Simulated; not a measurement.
# O5TeMg, CAM-B3LYP: a self-consistent calculation at fixed positions

Program: an electronic-structure code (development build), plane waves with its own PAW datasets. The system is an isolated atom, molecule or cluster in a periodic box.

## Input

Lengths are in Å, energies in eV and positions fractional. Keys for the starting density, mixing and convergence are left out.

```yaml
crystal:
  lattice:
    - [15.548769, 0.0, 0.0]
    - [0.0, 15.548769, 0.0]
    - [0.0, 0.0, 15.548769]
  atoms:
    - { symbol: O, position: [0.379275501, 0.379275501, 0.5] }
    - { symbol: O, position: [0.620724499, 0.379275501, 0.5] }
    - { symbol: O, position: [0.5, 0.5, 0.5] }
    - { symbol: O, position: [0.5, 0.379275501, 0.379275501] }
    - { symbol: O, position: [0.5, 0.379275501, 0.620724499] }
    - { symbol: Te, position: [0.5, 0.379275501, 0.5] }
    - { symbol: Mg, position: [0.5, 0.631626042, 0.5] }
kpoints:
  mp_grid: { grid: [1, 1, 1], shift: [0, 0, 0] }
magnetization:
  spin_polarized: false
scf:
  occupations: { method: cold, width: 0.0739 }
hamiltonian:
  pseudopotentials: { kind: paw }
  xc: cam_b3lyp
total_charge: -1
basis:
  ecutwfc: 420
```

## Result

- Free energy: -11759.9764 eV per cell, -1679.9966 eV per atom (its zero depends on the PAW datasets)
- Valence electrons: 57
- k-points at the start of the run: 1
- Spin: not polarised

Electrons near each atom are the smooth valence density's integral over a sphere (radii in Å: O 0.95, Te 1.40, Mg 1.40). The spheres may overlap, only waves up to 11 Å⁻¹ are summed, and the values aren't ionic charges.

| Atom | Electrons |
|---|---|
| O 1 | 5.53 |
| O 2 | 5.53 |
| O 3 | 5.75 |
| O 4 | 5.53 |
| O 5 | 5.53 |
| Te 6 | 15.37 |
| Mg 7 | 8.71 |

Long-wave Fourier components of the smooth valence density, as its integral over the cell times exp(-iG·r), in electrons:

| h k l | d, Å | Re | Im |
|---|---|---|---|
| 0 0 1 | 15.549 | -52.5 | 0.00 |
| 0 1 0 | 15.549 | -41.8 | -20.6 |
| 1 0 0 | 15.549 | -52.5 | 0.00 |
| 0 1 1 | 10.995 | 38.6 | 17.9 |
| 0 1 -1 | 10.995 | 38.6 | 17.9 |
| 1 0 1 | 10.995 | 48.1 | 0.00 |
| 1 0 -1 | 10.995 | 48.1 | 0.00 |
| 1 1 0 | 10.995 | 38.6 | 17.9 |
| 1 -1 0 | 10.995 | 38.6 | -17.9 |
| 1 1 1 | 8.977 | -35.5 | -15.2 |
| 1 1 -1 | 8.977 | -35.5 | -15.2 |
| 1 -1 1 | 8.977 | -35.5 | 15.2 |
| 1 -1 -1 | 8.977 | -35.5 | 15.2 |
| 0 0 2 | 7.774 | 41.6 | 0.00 |

This state isn't known to be the ground state.
